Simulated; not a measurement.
# BiKYb2, r2SCAN: a self-consistent calculation at fixed positions

Program: an electronic-structure code (development build), plane waves with its own PAW datasets. The cell is a known structure type with other elements put in, at an estimated volume. It was generated, and needn't be a real material.

## Input

Lengths are in Å, energies in eV and positions fractional. Keys for the starting density, mixing and convergence are left out.

```yaml
crystal:
  lattice:
    - [4.16957522, 0.0, 0.0]
    - [-2.08478761, 3.61096196, 0.0]
    - [-2.08478761, 1.20365102, 7.50561105]
  atoms:
    - { symbol: Bi, position: [0.5, 0.5, 0.5] }
    - { symbol: K, position: [0.0, 0.0, 0.0] }
    - { symbol: Yb, position: [0.23852, 0.76148, 0.71556] }
    - { symbol: Yb, position: [0.76148, 0.23852, 0.28444] }
kpoints:
  mp_grid: { grid: [5, 5, 3], shift: [0.0, 0.0, 0.0] }
magnetization:
  spin_polarized: false
scf:
  occupations: { method: fermi_dirac, width: 0.0421 }
  lower_state_search: standard
hamiltonian:
  pseudopotentials: { kind: paw }
  xc: r2scan
basis:
  ecutwfc: 500
```

## Result

- Free energy: -41564.2635 eV per cell, -10391.0659 eV per atom (its zero depends on the PAW datasets)
- Energy extrapolated to zero smearing: -41564.2519 eV per cell
- Valence electrons: 72
- k-points at the start of the run: 24
- Spin: not polarised

Electrons near each atom are the smooth valence density's integral over a sphere (radii in Å: Bi 1.40, K 1.40, Yb 1.40). The spheres may overlap, only waves up to 11 Å⁻¹ are summed, and the values aren't ionic charges.

| Atom | Electrons |
|---|---|
| Bi 1 | 13.31 |
| K 2 | 7.97 |
| Yb 3 | 22.20 |
| Yb 4 | 22.20 |

Long-wave Fourier components of the smooth valence density, as its integral over the cell times exp(-iG·r), in electrons:

| h k l | d, Å | Re | Im |
|---|---|---|---|
| 0 0 1 | 7.506 | -15.1 | 0.00 |
| 0 0 2 | 3.753 | -17.5 | 0.00 |
| 0 1 0 | 3.565 | -1.26 | 0.00 |
| 1 0 0 | 3.565 | -1.26 | 0.00 |
| 1 -1 -1 | 3.565 | -1.26 | 0.00 |
| 0 1 1 | 3.438 | -20.4 | 0.00 |
| 1 0 -1 | 3.438 | -20.4 | 0.00 |
| 1 -1 0 | 3.438 | -20.4 | 0.00 |
| 0 1 -1 | 3.039 | 44.8 | 0.00 |
| 1 0 1 | 3.039 | 44.8 | 0.00 |
| 1 -1 -2 | 3.039 | 44.8 | 0.00 |
| 0 1 2 | 2.817 | 8.67 | 0.00 |
| 1 0 -2 | 2.817 | 8.67 | 0.00 |
| 1 -1 1 | 2.817 | 8.66 | 0.00 |

This state isn't known to be the ground state.
